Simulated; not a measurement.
# Cd2ZnSnS4, r2SCAN: a self-consistent calculation at fixed positions

Program: an electronic-structure code (development build), plane waves with its own PAW datasets. The cell is a known structure type with other elements put in, then strained and with its atoms displaced. It was generated, and needn't be a real material.

## Input

Lengths are in Å, energies in eV and positions fractional. Keys for the starting density, mixing and convergence are left out.

```yaml
crystal:
  lattice:
    - [-0.01616, 5.856433, -0.043524]
    - [5.753502, -0.01616, -0.032105]
    - [2.90072, 2.963585, -5.790564]
  atoms:
    - { symbol: Cd, position: [0.050569, 0.018012, 0.958123] }
    - { symbol: Cd, position: [0.746616, 0.30182, 0.518209] }
    - { symbol: Zn, position: [0.204924, 0.743338, 0.542682] }
    - { symbol: Sn, position: [0.554701, 0.521047, 0.944017] }
    - { symbol: S, position: [0.392404, 0.892553, 0.721479] }
    - { symbol: S, position: [0.102333, 0.076707, 0.242681] }
    - { symbol: S, position: [0.915726, 0.378213, 0.740721] }
    - { symbol: S, position: [0.625584, 0.575476, 0.314814] }
kpoints:
  mp_grid: { grid: [4, 4, 3], shift: [0.5, 0.0, 0.0] }
magnetization:
  spin_polarized: false
scf:
  occupations: { method: gaussian, width: 0.0458 }
  lower_state_search: "off"
hamiltonian:
  pseudopotentials: { kind: paw }
  xc: r2scan
basis:
  ecutwfc: 500
```

## Result

- Free energy: -29525.3185 eV per cell, -3690.6648 eV per atom (its zero depends on the PAW datasets)
- Energy extrapolated to zero smearing: -29525.3185 eV per cell
- Valence electrons: 90
- k-points at the start of the run: 24
- Spin: not polarised

Electrons near each atom are the smooth valence density's integral over a sphere (radii in Å: Cd 1.40, Zn 1.40, Sn 1.40, S 1.32). The spheres may overlap, only waves up to 11 Å⁻¹ are summed, and the values aren't ionic charges.

| Atom | Electrons |
|---|---|
| Cd 1 | 18.95 |
| Cd 2 | 19.20 |
| Zn 3 | 11.25 |
| Sn 4 | 12.19 |
| S 5 | 5.50 |
| S 6 | 5.34 |
| S 7 | 5.68 |
| S 8 | 5.66 |

Long-wave Fourier components of the smooth valence density, as its integral over the cell times exp(-iG·r), in electrons:

| h k l | d, Å | Re | Im |
|---|---|---|---|
| 0 0 1 | 5.752 | -2.67 | 13.4 |
| 1 0 1 | 5.251 | 6.90 | -9.11 |
| 1 0 0 | 5.187 | 8.98 | 5.53 |
| 0 1 1 | 5.169 | 12.5 | 4.24 |
| 0 1 0 | 5.123 | 0.23 | -6.62 |
| 1 -1 0 | 4.116 | 1.09 | -14.0 |
| 1 1 1 | 4.092 | 1.94 | -0.52 |
| 1 1 2 | 3.364 | 44.0 | 6.00 |
| 1 -1 1 | 3.351 | 43.4 | -6.65 |
| 1 -1 -1 | 3.343 | 42.6 | 12.0 |
| 1 1 0 | 3.306 | 43.4 | -23.3 |
| 1 0 2 | 3.230 | 2.82 | 4.54 |
| 0 1 2 | 3.208 | 0.76 | -5.21 |
| 1 0 -1 | 3.186 | 3.13 | -9.27 |

This state isn't known to be the ground state.
